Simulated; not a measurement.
# F4V2, a composed functional: a self-consistent calculation at fixed positions

Program: an electronic-structure code (development build), plane waves with its own PAW datasets. The cell matches entry 1536149 of the Crystallography Open Database, at 1.049 times its volume per atom.

## Input

Lengths are in Å, energies in eV and positions fractional. Keys for the starting density, mixing and convergence are left out.

```yaml
crystal:
  lattice:
    - [4.88081269, 0.0, 0.0]
    - [0.0, 4.88081269, 0.0]
    - [0.0, 0.0, 3.28740975]
  atoms:
    - { symbol: F, position: [0.305, 0.305, 0.0], spin: 0.0 }
    - { symbol: F, position: [0.195, 0.805, 0.5], spin: 0.0 }
    - { symbol: F, position: [0.695, 0.695, 0.0], spin: 0.0 }
    - { symbol: F, position: [0.805, 0.195, 0.5], spin: 0.0 }
    - { symbol: V, position: [0.0, 0.0, 0.0], spin: 2.0 }
    - { symbol: V, position: [0.5, 0.5, 0.5], spin: 2.0 }
kpoints:
  mp_grid: { grid: [2, 2, 3], shift: [0, 0, 0] }
magnetization:
  spin_polarized: true
scf:
  occupations: { method: fermi_dirac, width: 0.0544 }
  lower_state_search: full
hamiltonian:
  pseudopotentials: { kind: paw }
  xc:
    exchange: hjs_pbesol
    correlation: pbesol
    exx: { coeff: 0.308, omega: 0.157 }
basis:
  ecutwfc: 420
```

## Result

The hybrid ran on the mesh above. Its free energy and density were then corrected to a 4×4×6 mesh, by adding the change that a PBEsol run showed between the two meshes.

- Free energy: -9007.6050 eV per cell, -1501.2675 eV per atom (its zero depends on the PAW datasets)
- Valence electrons: 54
- Spin: collinear
- Total spin moment of the cell: about 0.0 μB

Electrons near each atom are the smooth valence density's integral over a sphere (radii in Å: F 0.96, V 1.40). The spheres may overlap, only waves up to 11 Å⁻¹ are summed, and the values aren't ionic charges. The spin moments are the program's own, from other spheres that don't overlap.

| Atom | Electrons | Spin moment, μB |
|---|---|---|
| F 1 | 6.78 | 0.01 |
| F 2 | 6.78 | -0.01 |
| F 3 | 6.78 | 0.01 |
| F 4 | 6.78 | -0.01 |
| V 5 | 12.06 | -2.31 |
| V 6 | 12.06 | 2.31 |

Long-wave Fourier components of the smooth valence density, as its integral over the cell times exp(-iG·r), in electrons:

| h k l | d, Å | Re | Im |
|---|---|---|---|
| 1 1 0 | 3.451 | 20.8 | 0.00 |
| 1 -1 0 | 3.451 | 20.8 | 0.00 |
| 0 1 1 | 2.727 | 8.60 | 0.00 |
| 0 1 -1 | 2.727 | 8.60 | 0.00 |
| 1 0 1 | 2.727 | 8.60 | 0.00 |
| 1 0 -1 | 2.727 | 8.60 | 0.00 |
| 0 2 0 | 2.440 | -0.48 | 0.00 |
| 2 0 0 | 2.440 | -0.48 | 0.00 |
| 1 1 1 | 2.380 | -16.7 | 0.00 |
| 1 1 -1 | 2.380 | -16.7 | 0.00 |
| 1 -1 1 | 2.380 | 16.7 | 0.00 |
| 1 -1 -1 | 2.380 | 16.7 | 0.00 |
| 1 2 0 | 2.183 | 10.5 | 0.00 |
| 1 -2 0 | 2.183 | -10.5 | 0.00 |

This state isn't known to be the ground state.
